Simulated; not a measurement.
# MoN2Cl6, r2SCAN: a self-consistent calculation at fixed positions

Program: an electronic-structure code (development build), plane waves with its own PAW datasets. The cell is a known structure type with other elements put in, at an estimated volume. It was generated, and needn't be a real material.

## Input

Lengths are in Å, energies in eV and positions fractional. Keys for the starting density, mixing and convergence are left out.

```yaml
crystal:
  lattice:
    - [3.846668, 6.66262, 0.0]
    - [-3.846668, 6.66262, 0.0]
    - [0.0, 0.0, 5.985837]
  atoms:
    - { symbol: Mo, position: [0.0, 0.0, 0.0] }
    - { symbol: "N", position: [0.6667, 0.6666, 0.703] }
    - { symbol: "N", position: [0.3333, 0.3334, 0.297] }
    - { symbol: Cl, position: [0.3126, 0.8437, 0.2324] }
    - { symbol: Cl, position: [0.8437, 0.3126, 0.2324] }
    - { symbol: Cl, position: [0.8437, 0.8437, 0.2324] }
    - { symbol: Cl, position: [0.1563, 0.1563, 0.7676] }
    - { symbol: Cl, position: [0.1563, 0.6874, 0.7676] }
    - { symbol: Cl, position: [0.6874, 0.1563, 0.7676] }
kpoints:
  mp_grid: { grid: [3, 3, 3], shift: [0.0, 0.0, 0.5] }
magnetization:
  spin_polarized: false
scf:
  occupations: { method: fermi_dirac, width: 0.0162 }
  lower_state_search: "off"
hamiltonian:
  pseudopotentials: { kind: paw }
  xc: r2scan
basis:
  ecutwfc: 500
```

## Result

- Free energy: -12225.5407 eV per cell, -1358.3934 eV per atom (its zero depends on the PAW datasets)
- Energy extrapolated to zero smearing: -12225.5034 eV per cell
- Valence electrons: 66
- k-points at the start of the run: 10
- Spin: not polarised

Electrons near each atom are the smooth valence density's integral over a sphere (radii in Å: Mo 1.40, N 1.02, Cl 1.28). The spheres may overlap, only waves up to 11 Å⁻¹ are summed, and the values aren't ionic charges.

| Atom | Electrons |
|---|---|
| Mo 1 | 11.99 |
| N 2 | 3.96 |
| N 3 | 3.96 |
| Cl 4 | 6.06 |
| Cl 5 | 6.06 |
| Cl 6 | 6.06 |
| Cl 7 | 6.06 |
| Cl 8 | 6.06 |
| Cl 9 | 6.06 |

Long-wave Fourier components of the smooth valence density, as its integral over the cell times exp(-iG·r), in electrons:

| h k l | d, Å | Re | Im |
|---|---|---|---|
| 0 1 0 | 6.663 | 16.2 | 0.00 |
| 1 1 0 | 6.663 | 16.2 | 0.00 |
| 1 0 0 | 6.663 | 16.2 | 0.00 |
| 0 0 1 | 5.986 | 12.8 | 0.00 |
| 0 1 1 | 4.453 | 12.7 | 0.00 |
| 0 1 -1 | 4.453 | 11.1 | 0.00 |
| 1 1 1 | 4.453 | 11.1 | 0.00 |
| 1 1 -1 | 4.453 | 12.7 | 0.00 |
| 1 0 1 | 4.453 | 12.7 | 0.00 |
| 1 0 -1 | 4.453 | 11.1 | 0.00 |
| 1 2 0 | 3.847 | 7.68 | 0.00 |
| 1 -1 0 | 3.847 | 7.68 | 0.00 |
| 2 1 0 | 3.847 | 7.68 | 0.00 |
| 0 2 0 | 3.331 | -6.75 | 0.00 |

This state isn't known to be the ground state.
